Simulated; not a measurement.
# Ce2, a composed functional: a self-consistent calculation at fixed positions

Program: an electronic-structure code (development build), plane waves with its own PAW datasets. The cell is strained, with displaced atoms. It was generated, and needn't be a real material.

## Input

Lengths are in Å, energies in eV and positions fractional. Keys for the starting density, mixing and convergence are left out.

```yaml
crystal:
  lattice:
    - [1.53351755, 2.97541998, -0.00257317]
    - [1.53947653, -2.97848925, -0.0028864]
    - [0.00925692, -0.00027355, -5.21263745]
  atoms:
    - { symbol: Ce, position: [0.0987252, 0.93363643, 0.77093873] }
    - { symbol: Ce, position: [0.89383387, 0.1263508, 0.23639771] }
kpoints:
  mp_grid: { grid: [7, 7, 4], shift: [0.0, 0.5, 0.0] }
magnetization:
  spin_polarized: false
scf:
  occupations: { method: fermi_dirac }
hamiltonian:
  pseudopotentials: { kind: paw }
  xc: { exchange: r2scan, correlation: pbe }
basis:
  ecutwfc: 500
```

## Result

- Free energy: -13177.7851 eV per cell, -6588.8926 eV per atom (its zero depends on the PAW datasets)
- Energy extrapolated to zero smearing: -13177.7069 eV per cell
- Valence electrons: 24
- k-points at the start of the run: 99
- Spin: not polarised

Electrons near each atom are the smooth valence density's integral over a sphere (radii in Å: Ce 1.40). The spheres may overlap, only waves up to 11 Å⁻¹ are summed, and the values aren't ionic charges.

| Atom | Electrons |
|---|---|
| Ce 1 | 9.81 |
| Ce 2 | 9.81 |

Long-wave Fourier components of the smooth valence density, as its integral over the cell times exp(-iG·r), in electrons:

| h k l | d, Å | Re | Im |
|---|---|---|---|
| 0 0 1 | 5.213 | 1.91 | -0.04 |
| 1 -1 0 | 2.977 | 2.83 | 0.61 |
| 0 1 0 | 2.733 | 6.14 | -1.17 |
| 1 0 0 | 2.728 | 6.07 | 0.14 |
| 0 0 2 | 2.606 | -6.50 | 0.30 |
| 1 -1 -1 | 2.585 | -5.74 | -1.37 |
| 1 -1 1 | 2.585 | 6.33 | 1.21 |
| 0 1 1 | 2.424 | -2.52 | 0.54 |
| 1 0 1 | 2.420 | 3.86 | 0.00 |
| 0 1 -1 | 2.417 | 3.64 | -0.61 |
| 1 0 -1 | 2.414 | -2.73 | -0.13 |
| 1 -1 -2 | 1.961 | -1.18 | -0.31 |
| 1 -1 2 | 1.961 | -0.23 | -0.04 |
| 0 1 2 | 1.889 | -1.82 | 0.44 |

This state isn't known to be the ground state.
